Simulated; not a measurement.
# ZnBr, a composed functional: a self-consistent calculation at fixed positions

Program: an electronic-structure code (development build), plane waves with its own PAW datasets. The cell is a known structure type with other elements put in, at an estimated volume. It was generated, and needn't be a real material.

## Input

Lengths are in Å, energies in eV and positions fractional. Keys for the starting density, mixing and convergence are left out.

```yaml
crystal:
  lattice:
    - [3.68689, 0.0, 0.0]
    - [0.0, 3.68689, 0.0]
    - [0.0, 0.0, 3.663123]
  atoms:
    - { symbol: Zn, position: [0.5, 0.5, 0.5] }
    - { symbol: Br, position: [0.0, 0.0, 0.0] }
kpoints:
  mp_grid: { grid: [5, 5, 5], shift: [0.0, 0.0, 0.0] }
magnetization:
  spin_polarized: false
scf:
  occupations: { method: fermi_dirac }
  lower_state_search: "off"
hamiltonian:
  pseudopotentials: { kind: paw }
  xc: { exchange: b88, correlation: lda }
basis:
  ecutwfc: 420
```

## Result

- Free energy: -6196.3374 eV per cell, -3098.1687 eV per atom (its zero depends on the PAW datasets)
- Energy extrapolated to zero smearing: -6196.3180 eV per cell
- Valence electrons: 19
- k-points at the start of the run: 18
- Spin: not polarised

Electrons near each atom are the smooth valence density's integral over a sphere (radii in Å: Zn 1.40, Br 1.40). The spheres may overlap, only waves up to 11 Å⁻¹ are summed, and the values aren't ionic charges.

| Atom | Electrons |
|---|---|
| Zn 1 | 10.79 |
| Br 2 | 5.98 |

Long-wave Fourier components of the smooth valence density, as its integral over the cell times exp(-iG·r), in electrons:

| h k l | d, Å | Re | Im |
|---|---|---|---|
| 0 1 0 | 3.687 | -5.33 | 0.00 |
| 1 0 0 | 3.687 | -5.33 | 0.00 |
| 0 0 1 | 3.663 | -5.34 | 0.00 |
| 1 1 0 | 2.607 | 9.89 | 0.00 |
| 1 -1 0 | 2.607 | 9.89 | 0.00 |
| 0 1 1 | 2.599 | 9.85 | 0.00 |
| 0 1 -1 | 2.599 | 9.85 | 0.00 |
| 1 0 1 | 2.599 | 9.85 | 0.00 |
| 1 0 -1 | 2.599 | 9.85 | 0.00 |
| 1 1 1 | 2.124 | -5.75 | 0.00 |
| 1 1 -1 | 2.124 | -5.75 | 0.00 |
| 1 -1 1 | 2.124 | -5.75 | 0.00 |
| 1 -1 -1 | 2.124 | -5.75 | 0.00 |
| 0 2 0 | 1.843 | 6.43 | 0.00 |

This state isn't known to be the ground state.
